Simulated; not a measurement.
# Sc6In6N4, revPBE: a self-consistent calculation at fixed positions

Program: an electronic-structure code (development build), plane waves with its own PAW datasets. The cell is a known structure type with other elements put in, at an estimated volume. It was generated, and needn't be a real material.

## Input

Lengths are in Å, energies in eV and positions fractional. Keys for the starting density, mixing and convergence are left out.

```yaml
crystal:
  lattice:
    - [4.292173, 0.0, 0.0]
    - [2.146087, -5.225758, 0.0]
    - [0.0, 0.0, -13.938511]
  atoms:
    - { symbol: Sc, position: [0.141, 0.718, 0.75] }
    - { symbol: Sc, position: [0.859, 0.282, 0.25] }
    - { symbol: In, position: [0.85, 0.3, 0.75] }
    - { symbol: In, position: [0.15, 0.7, 0.25] }
    - { symbol: In, position: [0.1203, 0.7594, 0.9596] }
    - { symbol: In, position: [0.8797, 0.2406, 0.4596] }
    - { symbol: In, position: [0.8797, 0.2406, 0.0404] }
    - { symbol: In, position: [0.1203, 0.7594, 0.5404] }
    - { symbol: Sc, position: [0.417, 0.166, 0.8895] }
    - { symbol: Sc, position: [0.583, 0.834, 0.3895] }
    - { symbol: Sc, position: [0.583, 0.834, 0.1105] }
    - { symbol: Sc, position: [0.417, 0.166, 0.6105] }
    - { symbol: "N", position: [0.7099, 0.5802, 0.9055] }
    - { symbol: "N", position: [0.2901, 0.4198, 0.4055] }
    - { symbol: "N", position: [0.2901, 0.4198, 0.0945] }
    - { symbol: "N", position: [0.7099, 0.5802, 0.5945] }
kpoints:
  mp_grid: { grid: [5, 4, 2], shift: [0.5, 0.0, 0.5] }
magnetization:
  spin_polarized: false
scf:
  occupations: { method: methfessel_paxton, width: 0.102 }
  lower_state_search: "off"
hamiltonian:
  pseudopotentials: { kind: paw }
  xc: revpbe
basis:
  ecutwfc: 420
```

## Result

- Free energy: -47991.7635 eV per cell, -2999.4852 eV per atom (its zero depends on the PAW datasets)
- Energy extrapolated to zero smearing: -47991.7623 eV per cell
- Valence electrons: 164
- k-points at the start of the run: 11
- Spin: not polarised

Electrons near each atom are the smooth valence density's integral over a sphere (radii in Å: Sc 1.40, In 1.40, N 1.02). The spheres may overlap, only waves up to 11 Å⁻¹ are summed, and the values aren't ionic charges.

| Atom | Electrons |
|---|---|
| Sc 1 | 9.40 |
| Sc 2 | 9.40 |
| In 3 | 11.59 |
| In 4 | 11.59 |
| In 5 | 11.56 |
| In 6 | 11.56 |
| In 7 | 11.56 |
| In 8 | 11.56 |
| Sc 9 | 9.41 |
| Sc 10 | 9.41 |
| Sc 11 | 9.41 |
| Sc 12 | 9.41 |
| N 13 | 4.46 |
| N 14 | 4.46 |
| N 15 | 4.46 |
| N 16 | 4.46 |

Long-wave Fourier components of the smooth valence density, as its integral over the cell times exp(-iG·r), in electrons:

| h k l | d, Å | Re | Im |
|---|---|---|---|
| 0 0 2 | 6.969 | 11.7 | 0.00 |
| 0 1 0 | 5.226 | -5.16 | 0.00 |
| 0 1 1 | 4.893 | 6.92 | 0.00 |
| 0 1 -1 | 4.893 | -6.92 | 0.00 |
| 0 1 2 | 4.181 | 8.61 | 0.00 |
| 0 1 -2 | 4.181 | 8.61 | 0.00 |
| 1 0 0 | 3.970 | 17.1 | 0.00 |
| 1 1 0 | 3.970 | 17.1 | 0.00 |
| 1 0 1 | 3.818 | 4.25 | 0.00 |
| 1 0 -1 | 3.818 | -4.25 | 0.00 |
| 1 1 1 | 3.818 | -4.26 | 0.00 |
| 1 1 -1 | 3.818 | 4.26 | 0.00 |
| 0 0 4 | 3.485 | 12.0 | 0.00 |
| 0 1 3 | 3.472 | -12.0 | 0.00 |

This state isn't known to be the ground state.
